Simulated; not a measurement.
# Tm2S4Rb2, a composed functional: a self-consistent calculation at fixed positions

Program: an electronic-structure code (development build), plane waves with its own PAW datasets. The cell is disordered. It was generated, and needn't be a real material.

## Input

Lengths are in Å, energies in eV and positions fractional. Keys for the starting density, mixing and convergence are left out.

```yaml
crystal:
  lattice:
    - [5.195762, -1.549592, -0.135542]
    - [0.110678, 6.583668, -0.517569]
    - [-0.17695, -0.914944, 6.576764]
  atoms:
    - { symbol: Tm, position: [0.011398, 0.012045, 0.993914] }
    - { symbol: Tm, position: [0.565346, 0.18499, 0.82672] }
    - { symbol: S, position: [0.729943, 0.601796, 0.009893] }
    - { symbol: S, position: [0.089753, 0.734399, 0.242799] }
    - { symbol: S, position: [0.424769, 0.242527, 0.307345] }
    - { symbol: S, position: [0.007835, 0.270296, 0.38754] }
    - { symbol: Rb, position: [0.620453, 0.825357, 0.408092] }
    - { symbol: Rb, position: [0.205177, 0.54307, 0.809546] }
kpoints:
  mp_grid: { grid: [4, 3, 3], shift: [0.0, 0.0, 0.0] }
magnetization:
  spin_polarized: false
scf:
  occupations: { method: gaussian, width: 0.1774 }
  lower_state_search: "off"
hamiltonian:
  pseudopotentials: { kind: paw }
  xc:
    exchange: { pbe: { weight: 1.0, kappa: 0.576, mu: 0.2295 } }
    correlation: lda
basis:
  ecutwfc: 420
```

## Result

- Free energy: -36286.0493 eV per cell, -4535.7562 eV per atom (its zero depends on the PAW datasets)
- Energy extrapolated to zero smearing: -36285.8279 eV per cell
- Valence electrons: 88
- k-points at the start of the run: 19
- Spin: not polarised

Electrons near each atom are the smooth valence density's integral over a sphere (radii in Å: Tm 1.40, S 1.32, Rb 1.40). The spheres may overlap, only waves up to 11 Å⁻¹ are summed, and the values aren't ionic charges.

| Atom | Electrons |
|---|---|
| Tm 1 | 20.98 |
| Tm 2 | 20.96 |
| S 3 | 5.43 |
| S 4 | 5.29 |
| S 5 | 5.20 |
| S 6 | 5.24 |
| Rb 7 | 7.57 |
| Rb 8 | 7.56 |

Long-wave Fourier components of the smooth valence density, as its integral over the cell times exp(-iG·r), in electrons:

| h k l | d, Å | Re | Im |
|---|---|---|---|
| 0 0 1 | 6.470 | 26.4 | 8.24 |
| 0 1 0 | 6.200 | 20.0 | -14.1 |
| 1 0 0 | 5.213 | 2.55 | 4.40 |
| 0 1 -1 | 5.089 | -0.09 | -6.98 |
| 1 -1 0 | 4.675 | 5.46 | -7.85 |
| 1 0 -1 | 4.212 | 15.3 | 14.4 |
| 0 1 1 | 4.042 | 28.7 | -4.55 |
| 1 -1 1 | 3.995 | 17.2 | -26.7 |
| 1 0 1 | 3.922 | 9.08 | -11.4 |
| 1 -1 -1 | 3.612 | 5.75 | 0.87 |
| 1 1 0 | 3.539 | 9.98 | 17.7 |
| 1 1 -1 | 3.368 | 36.8 | 3.73 |
| 0 0 2 | 3.235 | 3.81 | 26.6 |
| 0 1 -2 | 3.178 | 1.17 | 3.12 |

This state isn't known to be the ground state.
